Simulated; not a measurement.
# Te3GdB2, a composed functional: a self-consistent calculation at fixed positions

Program: an electronic-structure code (development build), plane waves with its own PAW datasets. The cell is a known structure type with other elements put in, at an estimated volume. It was generated, and needn't be a real material.

## Input

Lengths are in Å, energies in eV and positions fractional. Keys for the starting density, mixing and convergence are left out.

```yaml
crystal:
  lattice:
    - [3.10768168, 5.3826594, 0.0]
    - [-3.10768168, 5.3826594, 0.0]
    - [0.0, 0.0, 3.7090694]
  atoms:
    - { symbol: Te, position: [0.5, 0.5, 0.5] }
    - { symbol: Te, position: [0.5, 0.0, 0.5] }
    - { symbol: Te, position: [0.0, 0.5, 0.5] }
    - { symbol: Gd, position: [0.0, 0.0, 0.0] }
    - { symbol: B, position: [0.3333, 0.3334, 0.0] }
    - { symbol: B, position: [0.6666, 0.6667, 0.0] }
kpoints:
  mp_grid: { grid: [4, 4, 5], shift: [0.0, 0.0, 0.5] }
magnetization:
  spin_polarized: false
scf:
  occupations: { method: fermi_dirac, width: 0.0816 }
  lower_state_search: standard
hamiltonian:
  pseudopotentials: { kind: paw }
  xc: { exchange: r2scan, correlation: pbe }
basis:
  ecutwfc: 500
```

## Result

- Free energy: -30628.6650 eV per cell, -5104.7775 eV per atom (its zero depends on the PAW datasets)
- Energy extrapolated to zero smearing: -30628.6123 eV per cell
- Valence electrons: 72
- k-points at the start of the run: 42 (the crystal's symmetry wasn't imposed)
- Spin: not polarised

Electrons near each atom are the smooth valence density's integral over a sphere (radii in Å: Te 1.40, Gd 1.40, B 1.15). The spheres may overlap, only waves up to 11 Å⁻¹ are summed, and the values aren't ionic charges.

| Atom | Electrons |
|---|---|
| Te 1 | 14.14 |
| Te 2 | 14.14 |
| Te 3 | 14.14 |
| Gd 4 | 15.77 |
| B 5 | 2.49 |
| B 6 | 2.49 |

Long-wave Fourier components of the smooth valence density, as its integral over the cell times exp(-iG·r), in electrons:

| h k l | d, Å | Re | Im |
|---|---|---|---|
| 0 1 0 | 5.383 | -0.88 | 0.00 |
| 1 0 0 | 5.383 | -0.88 | 0.00 |
| 1 1 0 | 5.383 | -0.88 | 0.00 |
| 0 0 1 | 3.709 | -17.1 | 0.00 |
| 1 -1 0 | 3.108 | 3.91 | 0.00 |
| 1 2 0 | 3.108 | 3.91 | 0.00 |
| 2 1 0 | 3.108 | 3.91 | 0.00 |
| 0 1 1 | 3.054 | 18.7 | 0.00 |
| 0 1 -1 | 3.054 | 18.7 | 0.00 |
| 1 0 1 | 3.054 | 18.7 | 0.00 |
| 1 0 -1 | 3.054 | 18.7 | 0.00 |
| 1 1 1 | 3.054 | 18.7 | 0.00 |
| 1 1 -1 | 3.054 | 18.7 | 0.00 |
| 0 2 0 | 2.691 | 33.9 | 0.00 |

This state isn't known to be the ground state.
